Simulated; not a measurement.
# GdMnGa3, PBE: a self-consistent calculation at fixed positions

Program: an electronic-structure code (development build), plane waves with its own PAW datasets. The cell is a known structure type with other elements put in, at an estimated volume. It was generated, and needn't be a real material.

## Input

Lengths are in Å, energies in eV and positions fractional. Keys for the starting density, mixing and convergence are left out.

```yaml
crystal:
  lattice:
    - [0.0, 4.10470708, 0.0]
    - [4.10470708, 0.0, 0.0]
    - [2.05235304, 2.05235304, -5.2480755]
  atoms:
    - { symbol: Gd, position: [0.11609, 0.11609, 0.76782] }
    - { symbol: Mn, position: [0.5141, 0.5141, 0.9718] }
    - { symbol: Ga, position: [0.86627, 0.36627, 0.26746] }
    - { symbol: Ga, position: [0.36627, 0.86627, 0.26746] }
    - { symbol: Ga, position: [0.7359, 0.7359, 0.5282] }
kpoints:
  mp_grid: { grid: [5, 5, 4], shift: [0.0, 0.0, 0.5] }
magnetization:
  spin_polarized: true
scf:
  occupations: { method: fermi_dirac }
hamiltonian:
  pseudopotentials: { kind: paw }
  xc: pbe
basis:
  ecutwfc: 420
```

## Result

- Free energy: -24581.2272 eV per cell, -4916.2454 eV per atom (its zero depends on the PAW datasets)
- Energy extrapolated to zero smearing: -24581.1695 eV per cell
- Valence electrons: 72
- k-points at the start of the run: 30
- Spin: collinear
- Total spin moment of the cell: about -3.6 μB

Electrons near each atom are the smooth valence density's integral over a sphere (radii in Å: Gd 1.40, Mn 1.40, Ga 1.40). The spheres may overlap, only waves up to 11 Å⁻¹ are summed, and the values aren't ionic charges. The spin moments are the program's own, from other spheres that don't overlap.

| Atom | Electrons | Spin moment, μB |
|---|---|---|
| Gd 1 | 15.78 | -6.92 |
| Mn 2 | 14.57 | 2.95 |
| Ga 3 | 12.27 | 0.01 |
| Ga 4 | 12.27 | 0.01 |
| Ga 5 | 12.53 | 0.02 |

Long-wave Fourier components of the smooth valence density, as its integral over the cell times exp(-iG·r), in electrons:

| h k l | d, Å | Re | Im |
|---|---|---|---|
| 0 0 1 | 5.248 | 0.94 | -3.66 |
| 0 1 1 | 3.823 | -3.43 | -2.96 |
| 1 0 1 | 3.823 | -3.43 | -2.96 |
| 0 1 0 | 3.823 | -3.43 | 2.96 |
| 1 0 0 | 3.823 | -3.43 | 2.96 |
| 1 1 1 | 2.902 | 11.3 | 0.00 |
| 1 -1 0 | 2.902 | 11.3 | 0.00 |
| 0 1 2 | 2.663 | -12.4 | 13.3 |
| 0 1 -1 | 2.663 | -12.4 | -13.3 |
| 1 0 2 | 2.663 | -12.4 | 13.3 |
| 1 0 -1 | 2.663 | -12.4 | -13.3 |
| 0 0 2 | 2.624 | -8.62 | 6.03 |
| 1 1 0 | 2.540 | 3.76 | -28.2 |
| 1 1 2 | 2.540 | 3.76 | 28.2 |

This state isn't known to be the ground state.
